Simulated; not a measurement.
# W2F8O4Sc2, r2SCAN: a self-consistent calculation at fixed positions

Program: an electronic-structure code (development build), plane waves with its own PAW datasets. The cell is a known structure type with other elements put in, at an estimated volume. It was generated, and needn't be a real material.

## Input

Lengths are in Å, energies in eV and positions fractional. Keys for the starting density, mixing and convergence are left out.

```yaml
crystal:
  lattice:
    - [4.922414, 0.0, 0.0]
    - [0.0, 4.922414, 0.0]
    - [0.0, 0.0, 9.247098]
  atoms:
    - { symbol: W, position: [0.0, 0.5, 0.77478] }
    - { symbol: W, position: [0.5, 0.0, 0.22522] }
    - { symbol: F, position: [0.2239, 0.2761, 0.2565] }
    - { symbol: F, position: [0.2761, 0.7761, 0.7435] }
    - { symbol: F, position: [0.7761, 0.7239, 0.2565] }
    - { symbol: F, position: [0.7239, 0.2239, 0.7435] }
    - { symbol: F, position: [0.1851, 0.3149, 0.5975] }
    - { symbol: F, position: [0.3149, 0.8149, 0.4025] }
    - { symbol: F, position: [0.8149, 0.6851, 0.5975] }
    - { symbol: F, position: [0.6851, 0.1851, 0.4025] }
    - { symbol: O, position: [0.1926, 0.3074, 0.896] }
    - { symbol: O, position: [0.3074, 0.8074, 0.104] }
    - { symbol: O, position: [0.8074, 0.6926, 0.896] }
    - { symbol: O, position: [0.6926, 0.1926, 0.104] }
    - { symbol: Sc, position: [0.0, 0.5, 0.4148] }
    - { symbol: Sc, position: [0.5, 0.0, 0.5852] }
kpoints:
  mp_grid: { grid: [4, 4, 2], shift: [0.0, 0.0, 0.5] }
magnetization:
  spin_polarized: false
scf:
  occupations: { method: fermi_dirac }
  lower_state_search: "off"
hamiltonian:
  pseudopotentials: { kind: paw }
  xc: r2scan
basis:
  ecutwfc: 500
```

## Result

- Free energy: -33838.5874 eV per cell, -2114.9117 eV per atom (its zero depends on the PAW datasets)
- Energy extrapolated to zero smearing: -33838.3777 eV per cell
- Valence electrons: 130
- k-points at the start of the run: 6
- Spin: not polarised

Electrons near each atom are the smooth valence density's integral over a sphere (radii in Å: W 1.40, F 0.96, O 0.95, Sc 1.40). The spheres may overlap, only waves up to 11 Å⁻¹ are summed, and the values aren't ionic charges.

| Atom | Electrons |
|---|---|
| W 1 | 13.76 |
| W 2 | 13.76 |
| F 3 | 6.79 |
| F 4 | 6.79 |
| F 5 | 6.79 |
| F 6 | 6.79 |
| F 7 | 6.81 |
| F 8 | 6.81 |
| F 9 | 6.81 |
| F 10 | 6.81 |
| O 11 | 5.68 |
| O 12 | 5.68 |
| O 13 | 5.68 |
| O 14 | 5.68 |
| Sc 15 | 9.73 |
| Sc 16 | 9.73 |

Long-wave Fourier components of the smooth valence density, as its integral over the cell times exp(-iG·r), in electrons:

| h k l | d, Å | Re | Im |
|---|---|---|---|
| 0 0 1 | 9.247 | -17.8 | 0.00 |
| 0 0 2 | 4.623 | -22.2 | 0.00 |
| 0 1 1 | 4.345 | 0.00 | -17.1 |
| 0 1 -1 | 4.345 | 0.00 | 17.1 |
| 1 0 1 | 4.345 | 0.00 | 17.1 |
| 1 0 -1 | 4.345 | 0.00 | -17.1 |
| 1 1 0 | 3.481 | -37.3 | 0.00 |
| 1 -1 0 | 3.481 | -37.3 | 0.00 |
| 0 1 2 | 3.370 | 0.00 | -15.2 |
| 0 1 -2 | 3.370 | 0.00 | 15.2 |
| 1 0 2 | 3.370 | 0.00 | 15.2 |
| 1 0 -2 | 3.370 | 0.00 | -15.2 |
| 1 1 1 | 3.257 | 10.3 | 1.02 |
| 1 1 -1 | 3.257 | 10.3 | -1.02 |

This state isn't known to be the ground state.
